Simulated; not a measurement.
# Tl3Lu, BLYP: a self-consistent calculation at fixed positions

Program: an electronic-structure code (development build), plane waves with its own PAW datasets. The cell is strained, with displaced atoms. It was generated, and needn't be a real material.

## Input

Lengths are in Å, energies in eV and positions fractional. Keys for the starting density, mixing and convergence are left out.

```yaml
crystal:
  lattice:
    - [4.717001, 0.005656, -0.099202]
    - [0.005656, 4.731164, -0.023911]
    - [-0.099202, -0.023911, 4.777141]
  atoms:
    - { symbol: Tl, position: [0.002457, 0.53652, 0.542347] }
    - { symbol: Tl, position: [0.540764, 0.002237, 0.445602] }
    - { symbol: Tl, position: [0.516639, 0.476074, 0.017428] }
    - { symbol: Lu, position: [0.931714, 0.894335, 0.047619] }
kpoints:
  mp_grid: { grid: [4, 4, 4], shift: [0.0, 0.5, 0.5] }
magnetization:
  spin_polarized: false
scf:
  occupations: { method: cold, width: 0.0703 }
  lower_state_search: "off"
hamiltonian:
  pseudopotentials: { kind: paw }
  xc: blyp
basis:
  ecutwfc: 420
```

## Result

- Free energy: -49170.7415 eV per cell, -12292.6854 eV per atom (its zero depends on the PAW datasets)
- Energy extrapolated to zero smearing: -49170.7413 eV per cell
- Valence electrons: 64
- k-points at the start of the run: 32
- Spin: not polarised

Electrons near each atom are the smooth valence density's integral over a sphere (radii in Å: Tl 1.40, Lu 1.40). The spheres may overlap, only waves up to 11 Å⁻¹ are summed, and the values aren't ionic charges.

| Atom | Electrons |
|---|---|
| Tl 1 | 11.41 |
| Tl 2 | 11.44 |
| Tl 3 | 11.42 |
| Lu 4 | 22.97 |

Long-wave Fourier components of the smooth valence density, as its integral over the cell times exp(-iG·r), in electrons:

| h k l | d, Å | Re | Im |
|---|---|---|---|
| 0 0 1 | 4.774 | 11.0 | -7.98 |
| 0 1 0 | 4.731 | 6.98 | 13.6 |
| 1 0 0 | 4.714 | 9.54 | 12.1 |
| 1 0 -1 | 3.426 | 4.63 | 5.89 |
| 0 1 -1 | 3.377 | 3.30 | 16.1 |
| 0 1 1 | 3.344 | 8.72 | 0.05 |
| 1 1 0 | 3.343 | 1.02 | 20.5 |
| 1 -1 0 | 3.336 | 10.1 | -5.95 |
| 1 0 1 | 3.286 | 10.7 | 6.72 |
| 1 1 -1 | 2.787 | 20.6 | 13.6 |
| 1 -1 -1 | 2.764 | 33.2 | -0.41 |
| 1 -1 1 | 2.706 | 31.7 | -10.1 |
| 1 1 1 | 2.692 | 28.6 | 8.50 |
| 0 0 2 | 2.387 | 25.4 | -8.75 |

This state isn't known to be the ground state.
